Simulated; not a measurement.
# Zr2Au, HSE06: a self-consistent calculation at fixed positions

Program: an electronic-structure code (development build), plane waves with its own PAW datasets. The cell is strained, with displaced atoms. It was generated, and needn't be a real material.

## Input

Lengths are in Å, energies in eV and positions fractional. Keys for the starting density, mixing and convergence are left out.

```yaml
crystal:
  lattice:
    - [0.051463, 3.320382, -0.037426]
    - [3.236669, 0.051463, -0.04504]
    - [1.723217, 1.751693, -5.723177]
  atoms:
    - { symbol: Zr, position: [0.325213, 0.362253, 0.315192] }
    - { symbol: Zr, position: [0.664139, 0.651154, 0.695734] }
    - { symbol: Au, position: [0.98614, 0.02244, 0.01691] }
kpoints:
  mp_grid: { grid: [4, 4, 2], shift: [0, 0, 0] }
magnetization:
  spin_polarized: false
scf:
  occupations: { method: fermi_dirac }
hamiltonian:
  pseudopotentials: { kind: paw }
  xc: hse06
basis:
  ecutwfc: 420
```

## Result

The hybrid ran on the mesh above. Its free energy and density were then corrected to a 6×6×3 mesh, by adding the change that a PBE run showed between the two meshes.

- Free energy: -21525.4772 eV per cell, -7175.1591 eV per atom (its zero depends on the PAW datasets)
- Valence electrons: 43
- k-points at the start of the run: 20
- Spin: not polarised

Electrons near each atom are the smooth valence density's integral over a sphere (radii in Å: Zr 1.40, Au 1.40). The spheres may overlap, only waves up to 11 Å⁻¹ are summed, and the values aren't ionic charges.

| Atom | Electrons |
|---|---|
| Zr 1 | 10.00 |
| Zr 2 | 9.96 |
| Au 3 | 18.10 |

Long-wave Fourier components of the smooth valence density, as its integral over the cell times exp(-iG·r), in electrons:

| h k l | d, Å | Re | Im |
|---|---|---|---|
| 0 0 1 | 5.679 | 9.24 | -1.50 |
| 1 0 1 | 3.205 | 4.38 | -0.22 |
| 1 0 0 | 3.167 | 6.23 | 0.87 |
| 0 1 1 | 3.134 | 5.61 | -2.51 |
| 0 1 0 | 3.089 | 4.50 | -1.40 |
| 0 0 2 | 2.840 | 3.01 | -1.83 |
| 1 0 2 | 2.523 | 18.5 | -1.53 |
| 0 1 2 | 2.493 | 18.0 | -4.33 |
| 1 0 -1 | 2.469 | 18.2 | 2.43 |
| 0 1 -1 | 2.427 | 17.7 | -0.40 |
| 1 1 1 | 2.353 | 17.2 | -1.79 |
| 1 -1 0 | 2.281 | 16.2 | 2.54 |
| 1 1 2 | 2.202 | 5.37 | -1.96 |
| 1 1 0 | 2.147 | 5.14 | -0.40 |

This state isn't known to be the ground state.
